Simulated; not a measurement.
# Tl2, a composed functional: a self-consistent calculation at fixed positions

Program: an electronic-structure code (development build), plane waves with its own PAW datasets. The cell matches entry 9008519 of the Crystallography Open Database, at 0.994 times its volume per atom.

## Input

Lengths are in Å, energies in eV and positions fractional. Keys for the starting density, mixing and convergence are left out.

```yaml
crystal:
  lattice:
    - [3.44896434, 0.0, 0.0]
    - [-1.72448217, 2.98688695, 0.0]
    - [0.0, 0.0, 5.51375231]
  atoms:
    - { symbol: Tl, position: [0.33333, 0.66667, 0.25] }
    - { symbol: Tl, position: [0.66666, 0.33333, 0.75] }
kpoints:
  mp_grid: { grid: [6, 6, 3], shift: [0.0, 0.0, 0.0] }
magnetization:
  spin_polarized: false
scf:
  occupations: { method: gaussian, width: 0.0389 }
  lower_state_search: "off"
hamiltonian:
  pseudopotentials: { kind: paw }
  xc: { exchange: rpw86, correlation: pbe }
basis:
  ecutwfc: 420
```

## Result

- Free energy: -23053.4056 eV per cell, -11526.7028 eV per atom (its zero depends on the PAW datasets)
- Energy extrapolated to zero smearing: -23053.4030 eV per cell
- Valence electrons: 26
- k-points at the start of the run: 14
- Spin: not polarised

Electrons near each atom are the smooth valence density's integral over a sphere (radii in Å: Tl 1.40). The spheres may overlap, only waves up to 11 Å⁻¹ are summed, and the values aren't ionic charges.

| Atom | Electrons |
|---|---|
| Tl 1 | 11.26 |
| Tl 2 | 11.26 |

Long-wave Fourier components of the smooth valence density, as its integral over the cell times exp(-iG·r), in electrons:

| h k l | d, Å | Re | Im |
|---|---|---|---|
| 0 1 0 | 2.987 | -6.86 | 0.00 |
| 1 0 0 | 2.987 | -6.86 | 0.00 |
| 1 -1 0 | 2.987 | -6.86 | 0.00 |
| 0 0 2 | 2.757 | -12.5 | 0.00 |
| 0 1 1 | 2.626 | 10.2 | 0.00 |
| 0 1 -1 | 2.626 | -10.2 | 0.00 |
| 1 0 1 | 2.626 | -10.2 | 0.00 |
| 1 0 -1 | 2.626 | 10.2 | 0.00 |
| 1 -1 1 | 2.626 | 10.2 | 0.00 |
| 1 -1 -1 | 2.626 | -10.2 | 0.00 |
| 0 1 2 | 2.026 | 3.89 | 0.00 |
| 0 1 -2 | 2.026 | 3.89 | 0.00 |
| 1 0 2 | 2.026 | 3.89 | 0.00 |
| 1 0 -2 | 2.026 | 3.89 | 0.00 |

This state isn't known to be the ground state.
